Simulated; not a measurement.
# HgSnCu2S4, PBE: a self-consistent calculation at fixed positions

Program: an electronic-structure code (development build), plane waves with its own PAW datasets. The cell is strained, with displaced atoms. It was generated, and needn't be a real material.

## Input

Lengths are in Å, energies in eV and positions fractional. Keys for the starting density, mixing and convergence are left out.

```yaml
crystal:
  lattice:
    - [0.029549, 5.547739, 0.000377]
    - [5.381862, 0.029549, -0.039301]
    - [2.743952, 2.788277, -5.25165]
  atoms:
    - { symbol: Hg, position: [0.012916, 0.984109, 0.989298] }
    - { symbol: Sn, position: [0.432665, 0.489706, 0.990886] }
    - { symbol: Cu, position: [0.223354, 0.734564, 0.49877] }
    - { symbol: Cu, position: [0.750666, 0.291368, 0.480621] }
    - { symbol: S, position: [0.579985, 0.607448, 0.318781] }
    - { symbol: S, position: [0.398289, 0.883403, 0.733483] }
    - { symbol: S, position: [0.132901, 0.114899, 0.27384] }
    - { symbol: S, position: [0.866267, 0.376204, 0.765592] }
kpoints:
  mp_grid: { grid: [4, 4, 4], shift: [0.0, 0.0, 0.0] }
magnetization:
  spin_polarized: false
scf:
  occupations: { method: fermi_dirac, width: 0.0132 }
  lower_state_search: "off"
hamiltonian:
  pseudopotentials: { kind: paw }
  xc: pbe
basis:
  ecutwfc: 420
```

## Result

- Free energy: -36695.7658 eV per cell, -4586.9707 eV per atom (its zero depends on the PAW datasets)
- Energy extrapolated to zero smearing: -36695.7658 eV per cell
- Valence electrons: 96
- k-points at the start of the run: 36
- Spin: not polarised

Electrons near each atom are the smooth valence density's integral over a sphere (radii in Å: Hg 1.40, Sn 1.40, Cu 1.40, S 1.32). The spheres may overlap, only waves up to 11 Å⁻¹ are summed, and the values aren't ionic charges.

| Atom | Electrons |
|---|---|
| Hg 1 | 18.83 |
| Sn 2 | 12.75 |
| Cu 3 | 19.09 |
| Cu 4 | 18.89 |
| S 5 | 5.65 |
| S 6 | 5.72 |
| S 7 | 5.75 |
| S 8 | 5.53 |

Long-wave Fourier components of the smooth valence density, as its integral over the cell times exp(-iG·r), in electrons:

| h k l | d, Å | Re | Im |
|---|---|---|---|
| 0 0 1 | 5.232 | -8.93 | -0.11 |
| 1 0 0 | 4.902 | 7.77 | -5.99 |
| 1 0 1 | 4.901 | 5.67 | -5.16 |
| 0 1 1 | 4.814 | 9.55 | 0.02 |
| 0 1 0 | 4.757 | -0.62 | 1.12 |
| 1 1 1 | 3.884 | -8.29 | 4.38 |
| 1 -1 0 | 3.842 | -7.95 | -4.12 |
| 1 1 2 | 3.134 | 51.3 | 21.3 |
| 1 -1 -1 | 3.112 | 48.3 | 12.9 |
| 1 1 0 | 3.103 | 49.4 | -6.79 |
| 1 -1 1 | 3.081 | 47.1 | -2.40 |
| 1 0 -1 | 2.953 | 2.84 | -4.66 |
| 1 0 2 | 2.952 | 3.75 | -3.44 |
| 0 1 2 | 2.946 | 1.54 | 0.33 |

This state isn't known to be the ground state.
